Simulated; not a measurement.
# Li4H4Rh, a composed functional: a self-consistent calculation at fixed positions

Program: an electronic-structure code (development build), plane waves with its own PAW datasets. The cell is strained, with displaced atoms. It was generated, and needn't be a real material.

## Input

Lengths are in Å, energies in eV and positions fractional. Keys for the starting density, mixing and convergence are left out.

```yaml
crystal:
  lattice:
    - [0.020544, -0.001133, 4.18461]
    - [3.243415, -3.241966, 2.109007]
    - [3.220167, 3.239262, -2.077349]
  atoms:
    - { symbol: Li, position: [0.253643, 0.149137, 0.603062] }
    - { symbol: Li, position: [0.398385, 0.406003, 0.178547] }
    - { symbol: Li, position: [0.772207, 0.806161, 0.365447] }
    - { symbol: Li, position: [0.646703, 0.595939, 0.816942] }
    - { symbol: H, position: [0.233455, 0.818299, 0.367925] }
    - { symbol: H, position: [0.108396, 0.620642, 0.77088] }
    - { symbol: H, position: [0.661033, 0.21893, 0.568587] }
    - { symbol: H, position: [0.919054, 0.359324, 0.218921] }
    - { symbol: Rh, position: [0.970861, 0.008796, 0.974853] }
kpoints:
  mp_grid: { grid: [5, 4, 4], shift: [0.0, 0.0, 0.5] }
magnetization:
  spin_polarized: false
scf:
  occupations: { method: gaussian, width: 0.0805 }
  lower_state_search: "off"
hamiltonian:
  pseudopotentials: { kind: paw }
  xc: { exchange: pbe, correlation: pbe }
basis:
  ecutwfc: 420
```

## Result

- Free energy: -7287.6490 eV per cell, -809.7388 eV per atom (its zero depends on the PAW datasets)
- Energy extrapolated to zero smearing: -7287.6455 eV per cell
- Valence electrons: 33
- k-points at the start of the run: 40
- Spin: not polarised

Electrons near each atom are the smooth valence density's integral over a sphere (radii in Å: Li 1.40, H 0.66, Rh 1.40). The spheres may overlap, only waves up to 11 Å⁻¹ are summed, and the values aren't ionic charges.

| Atom | Electrons |
|---|---|
| Li 1 | 2.86 |
| Li 2 | 2.78 |
| Li 3 | 2.77 |
| Li 4 | 2.77 |
| H 5 | 0.63 |
| H 6 | 0.61 |
| H 7 | 0.62 |
| H 8 | 0.63 |
| Rh 9 | 16.08 |

Long-wave Fourier components of the smooth valence density, as its integral over the cell times exp(-iG·r), in electrons:

| h k l | d, Å | Re | Im |
|---|---|---|---|
| 0 1 0 | 4.578 | 11.6 | -0.59 |
| 0 0 1 | 4.574 | 11.2 | 1.62 |
| 1 1 0 | 3.528 | 10.3 | 1.55 |
| 1 1 -1 | 3.516 | 10.7 | 0.04 |
| 1 0 0 | 3.514 | 10.1 | 2.36 |
| 1 0 -1 | 3.497 | 11.0 | 0.87 |
| 0 1 -1 | 3.240 | 7.87 | -2.17 |
| 0 1 1 | 3.232 | 8.17 | 1.30 |
| 1 2 0 | 2.390 | 7.03 | -0.10 |
| 1 1 1 | 2.388 | 12.3 | 1.97 |
| 1 2 -1 | 2.388 | 12.7 | -0.83 |
| 1 0 1 | 2.385 | 7.33 | 2.99 |
| 1 -1 0 | 2.377 | 12.1 | 0.54 |
| 1 1 -2 | 2.377 | 7.17 | -1.26 |

This state isn't known to be the ground state.
